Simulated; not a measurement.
# RhLa2Sn8, r2SCAN: a self-consistent calculation at fixed positions

Program: an electronic-structure code (development build), plane waves with its own PAW datasets. The cell is a known structure type with other elements put in, at an estimated volume. It was generated, and needn't be a real material.

## Input

Lengths are in Å, energies in eV and positions fractional. Keys for the starting density, mixing and convergence are left out.

```yaml
crystal:
  lattice:
    - [4.75478135, 0.0, 0.0]
    - [0.0, 4.75478135, 0.0]
    - [0.0, 0.0, 12.49319223]
  atoms:
    - { symbol: Rh, position: [0.0, 0.0, 0.0] }
    - { symbol: La, position: [0.0, 0.0, 0.30627] }
    - { symbol: La, position: [0.0, 0.0, 0.69373] }
    - { symbol: Sn, position: [0.5, 0.0, 0.5] }
    - { symbol: Sn, position: [0.0, 0.5, 0.5] }
    - { symbol: Sn, position: [0.5, 0.0, 0.11788] }
    - { symbol: Sn, position: [0.0, 0.5, 0.11788] }
    - { symbol: Sn, position: [0.5, 0.0, 0.88212] }
    - { symbol: Sn, position: [0.0, 0.5, 0.88212] }
    - { symbol: Sn, position: [0.5, 0.5, 0.30368] }
    - { symbol: Sn, position: [0.5, 0.5, 0.69632] }
kpoints:
  mp_grid: { grid: [4, 4, 2], shift: [0.5, 0.5, 0.5] }
magnetization:
  spin_polarized: false
scf:
  occupations: { method: methfessel_paxton, width: 0.0209 }
  lower_state_search: "off"
hamiltonian:
  pseudopotentials: { kind: paw }
  xc: r2scan
basis:
  ecutwfc: 500
```

## Result

- Free energy: -67258.9933 eV per cell, -6114.4539 eV per atom (its zero depends on the PAW datasets)
- Energy extrapolated to zero smearing: -67258.9925 eV per cell
- Valence electrons: 151
- k-points at the start of the run: 3
- Spin: not polarised

Electrons near each atom are the smooth valence density's integral over a sphere (radii in Å: Rh 1.40, La 1.40, Sn 1.40). The spheres may overlap, only waves up to 11 Å⁻¹ are summed, and the values aren't ionic charges.

| Atom | Electrons |
|---|---|
| Rh 1 | 16.33 |
| La 2 | 8.25 |
| La 3 | 8.25 |
| Sn 4 | 12.21 |
| Sn 5 | 12.21 |
| Sn 6 | 12.26 |
| Sn 7 | 12.26 |
| Sn 8 | 12.26 |
| Sn 9 | 12.26 |
| Sn 10 | 12.24 |
| Sn 11 | 12.24 |

Long-wave Fourier components of the smooth valence density, as its integral over the cell times exp(-iG·r), in electrons:

| h k l | d, Å | Re | Im |
|---|---|---|---|
| 0 0 1 | 12.493 | 13.3 | 0.00 |
| 0 0 2 | 6.247 | 12.0 | 0.00 |
| 0 1 0 | 4.755 | 6.14 | 0.00 |
| 1 0 0 | 4.755 | 6.14 | 0.00 |
| 0 1 1 | 4.444 | 16.2 | 0.00 |
| 0 1 -1 | 4.444 | 16.2 | 0.00 |
| 1 0 1 | 4.444 | 16.2 | 0.00 |
| 1 0 -1 | 4.444 | 16.2 | 0.00 |
| 0 0 3 | 4.164 | -3.90 | 0.00 |
| 0 1 2 | 3.783 | 19.5 | 0.00 |
| 0 1 -2 | 3.783 | 19.5 | 0.00 |
| 1 0 2 | 3.783 | 19.5 | 0.00 |
| 1 0 -2 | 3.783 | 19.5 | 0.00 |
| 1 1 0 | 3.362 | -14.6 | 0.00 |

This state isn't known to be the ground state.
